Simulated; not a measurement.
# HgNiN6, r2SCAN +U: a self-consistent calculation at fixed positions

Program: an electronic-structure code (development build), plane waves with its own PAW datasets. The cell is a known structure type with other elements put in, at an estimated volume. It was generated, and needn't be a real material.

## Input

Lengths are in Å, energies in eV and positions fractional. Keys for the starting density, mixing and convergence are left out.

```yaml
crystal:
  lattice:
    - [2.483806, 4.302076, 0.0]
    - [-2.483806, 4.302076, 0.0]
    - [0.0, -2.868047, 4.44956]
  atoms:
    - { symbol: Hg, position: [0.5, 0.5, 0.5] }
    - { symbol: Ni, position: [0.0, 0.0, 0.0] }
    - { symbol: "N", position: [0.239, 0.619, 0.76] }
    - { symbol: "N", position: [0.902, 0.239, 0.76] }
    - { symbol: "N", position: [0.619, 0.902, 0.76] }
    - { symbol: "N", position: [0.761, 0.381, 0.24] }
    - { symbol: "N", position: [0.098, 0.761, 0.24] }
    - { symbol: "N", position: [0.381, 0.098, 0.24] }
kpoints:
  mp_grid: { grid: [5, 5, 4], shift: [0.5, 0.5, 0.5] }
magnetization:
  spin_polarized: false
scf:
  occupations: { method: fermi_dirac }
  lower_state_search: "off"
hamiltonian:
  pseudopotentials: { kind: paw }
  xc: r2scan
  hubbard:
    projectors: all-electron-ortho-atomic
    sites: [{ species: Ni, l: d, u_eff: 3.55 }]
basis:
  ecutwfc: 500
```

## Result

- Free energy: -21954.9799 eV per cell, -2744.3725 eV per atom (its zero depends on the PAW datasets)
- Energy extrapolated to zero smearing: -21954.8625 eV per cell
- Valence electrons: 68
- k-points at the start of the run: 50
- Spin: not polarised

Electrons near each atom are the smooth valence density's integral over a sphere (radii in Å: Hg 1.40, Ni 1.38, N 1.02). The spheres may overlap, only waves up to 11 Å⁻¹ are summed, and the values aren't ionic charges.

| Atom | Electrons |
|---|---|
| Hg 1 | 19.47 |
| Ni 2 | 19.23 |
| N 3 | 4.50 |
| N 4 | 4.50 |
| N 5 | 4.50 |
| N 6 | 4.50 |
| N 7 | 4.50 |
| N 8 | 4.50 |

Eigenvalues of the Hubbard occupation matrices (for one spin):

- Ni 2 3d: 0.64 0.64 0.95 0.95 0.95

Long-wave Fourier components of the smooth valence density, as its integral over the cell times exp(-iG·r), in electrons:

| h k l | d, Å | Re | Im |
|---|---|---|---|
| 0 0 1 | 4.450 | 1.42 | 0.00 |
| 0 1 0 | 4.095 | 1.33 | 0.00 |
| 1 0 0 | 4.095 | 1.33 | 0.00 |
| 1 1 -1 | 4.095 | 1.33 | 0.00 |
| 1 1 0 | 3.616 | 30.3 | 0.00 |
| 0 1 -1 | 3.616 | 30.3 | 0.00 |
| 1 0 -1 | 3.616 | 30.3 | 0.00 |
| 0 1 1 | 2.637 | 22.2 | 0.00 |
| 1 0 1 | 2.637 | 22.2 | 0.00 |
| 1 1 -2 | 2.637 | 22.2 | 0.00 |
| 1 2 -1 | 2.484 | 14.7 | 0.00 |
| 1 -1 0 | 2.484 | 14.7 | 0.00 |
| 2 1 -1 | 2.484 | 14.7 | 0.00 |
| 0 1 -2 | 2.268 | 1.66 | 0.00 |

This state isn't known to be the ground state.
